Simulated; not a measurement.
# Ga2Y, r2SCAN with spin-orbit coupling: a self-consistent calculation at fixed positions

Program: an electronic-structure code (development build), plane waves with its own PAW datasets. The cell is a known structure type with other elements put in, at an estimated volume. It was generated, and needn't be a real material.

## Input

Lengths are in Å, energies in eV and positions fractional. Keys for the starting density, mixing and convergence are left out.

```yaml
crystal:
  lattice:
    - [4.252353, 0.0, 0.0]
    - [-2.126177, 3.682648, 0.0]
    - [0.0, 0.0, 4.352919]
  atoms:
    - { symbol: Ga, position: [0.3333, 0.6667, 0.5] }
    - { symbol: Ga, position: [0.6666, 0.3333, 0.5] }
    - { symbol: "Y", position: [0.0, 0.0, 0.0] }
kpoints:
  mp_grid: { grid: [5, 5, 4], shift: [0.0, 0.0, 0.5] }
magnetization:
  noncollinear: true
  spin_orbit: true
scf:
  occupations: { method: fermi_dirac, width: 0.0513 }
hamiltonian:
  pseudopotentials: { kind: paw_fr }
  xc: r2scan
basis:
  ecutwfc: 500
```

## Result

- Free energy: -11432.8720 eV per cell, -3810.9573 eV per atom (its zero depends on the PAW datasets)
- Energy extrapolated to zero smearing: -11432.8660 eV per cell
- Valence electrons: 37
- k-points at the start of the run: 18
- Spin: spinor wavefunctions, with every site's spin moment under 0.01 μB

Electrons near each atom are the smooth valence density's integral over a sphere (radii in Å: Ga 1.40, Y 1.40). The spheres may overlap, only waves up to 11 Å⁻¹ are summed, and the values aren't ionic charges.

| Atom | Electrons |
|---|---|
| Ga 1 | 12.21 |
| Ga 2 | 12.21 |
| Y 3 | 8.69 |

Long-wave Fourier components of the smooth valence density, as its integral over the cell times exp(-iG·r), in electrons:

| h k l | d, Å | Re | Im |
|---|---|---|---|
| 0 0 1 | 4.353 | -14.2 | 0.00 |
| 0 1 0 | 3.683 | -3.78 | 0.00 |
| 1 0 0 | 3.683 | -3.78 | 0.00 |
| 1 -1 0 | 3.683 | -3.78 | 0.00 |
| 0 1 1 | 2.812 | 13.5 | 0.00 |
| 0 1 -1 | 2.812 | 13.5 | 0.00 |
| 1 0 1 | 2.812 | 13.5 | 0.00 |
| 1 0 -1 | 2.812 | 13.5 | 0.00 |
| 1 -1 1 | 2.812 | 13.5 | 0.00 |
| 1 -1 -1 | 2.812 | 13.5 | 0.00 |
| 0 0 2 | 2.176 | 18.0 | 0.00 |
| 1 1 0 | 2.126 | 17.6 | 0.00 |
| 1 -2 0 | 2.126 | 17.6 | 0.00 |
| 2 -1 0 | 2.126 | 17.6 | 0.01 |

This state isn't known to be the ground state.
